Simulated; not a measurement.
# CrS2Li, a composed functional: a self-consistent calculation at fixed positions

Program: an electronic-structure code (development build), plane waves with its own PAW datasets. The cell is strained, with displaced atoms. It was generated, and needn't be a real material.

## Input

Lengths are in Å, energies in eV and positions fractional. Keys for the starting density, mixing and convergence are left out.

```yaml
crystal:
  lattice:
    - [1.744231, 3.005459, -0.007577]
    - [-1.677607, 2.966994, -0.010371]
    - [0.004867, -0.01805, 5.88056]
  atoms:
    - { symbol: Cr, position: [0.010948, 0.010606, 0.009591] }
    - { symbol: S, position: [0.356534, 0.311666, 0.237302] }
    - { symbol: S, position: [0.671836, 0.661289, 0.782566] }
    - { symbol: Li, position: [0.972483, 0.00214, 0.47872] }
kpoints:
  mp_grid: { grid: [6, 6, 3], shift: [0.0, 0.0, 0.0] }
magnetization:
  spin_polarized: false
scf:
  occupations: { method: fermi_dirac }
  lower_state_search: "off"
hamiltonian:
  pseudopotentials: { kind: paw }
  xc:
    exchange: { pbe: { weight: 1.0, kappa: 1.166, mu: 0.2233 } }
    correlation: pbe
basis:
  ecutwfc: 420
```

## Result

- Free energy: -5400.0764 eV per cell, -1350.0191 eV per atom (its zero depends on the PAW datasets)
- Energy extrapolated to zero smearing: -5399.9863 eV per cell
- Valence electrons: 29
- k-points at the start of the run: 56
- Spin: not polarised

Electrons near each atom are the smooth valence density's integral over a sphere (radii in Å: Cr 1.40, S 1.32, Li 1.40). The spheres may overlap, only waves up to 11 Å⁻¹ are summed, and the values aren't ionic charges.

| Atom | Electrons |
|---|---|
| Cr 1 | 13.55 |
| S 2 | 5.50 |
| S 3 | 5.44 |
| Li 4 | 2.93 |

Long-wave Fourier components of the smooth valence density, as the integral over the cell of the density times exp(-iG·r), in electrons:

| h k l | d, Å | Re | Im |
|---|---|---|---|
| 0 0 1 | 5.880 | 11.2 | -1.17 |
| 1 0 0 | 2.998 | 8.28 | -0.06 |
| 1 1 0 | 2.986 | 8.49 | -0.95 |
| 0 0 2 | 2.940 | 6.00 | 0.01 |
| 0 1 0 | 2.940 | 8.75 | -0.86 |
| 1 0 -1 | 2.672 | 10.0 | -0.23 |
| 1 0 1 | 2.669 | 3.13 | -1.06 |
| 1 1 -1 | 2.669 | 2.94 | -0.94 |
| 1 1 1 | 2.656 | 10.0 | -2.42 |
| 0 1 -1 | 2.635 | 10.1 | 0.69 |
| 0 1 1 | 2.625 | 2.90 | -1.39 |
| 1 1 -2 | 2.101 | 8.89 | -0.25 |
| 1 0 -2 | 2.101 | 9.87 | 0.27 |
| 1 0 2 | 2.097 | 8.71 | -0.76 |

This state isn't known to be the ground state. Spin polarisation was switched off, and a magnetic state may lie much lower.
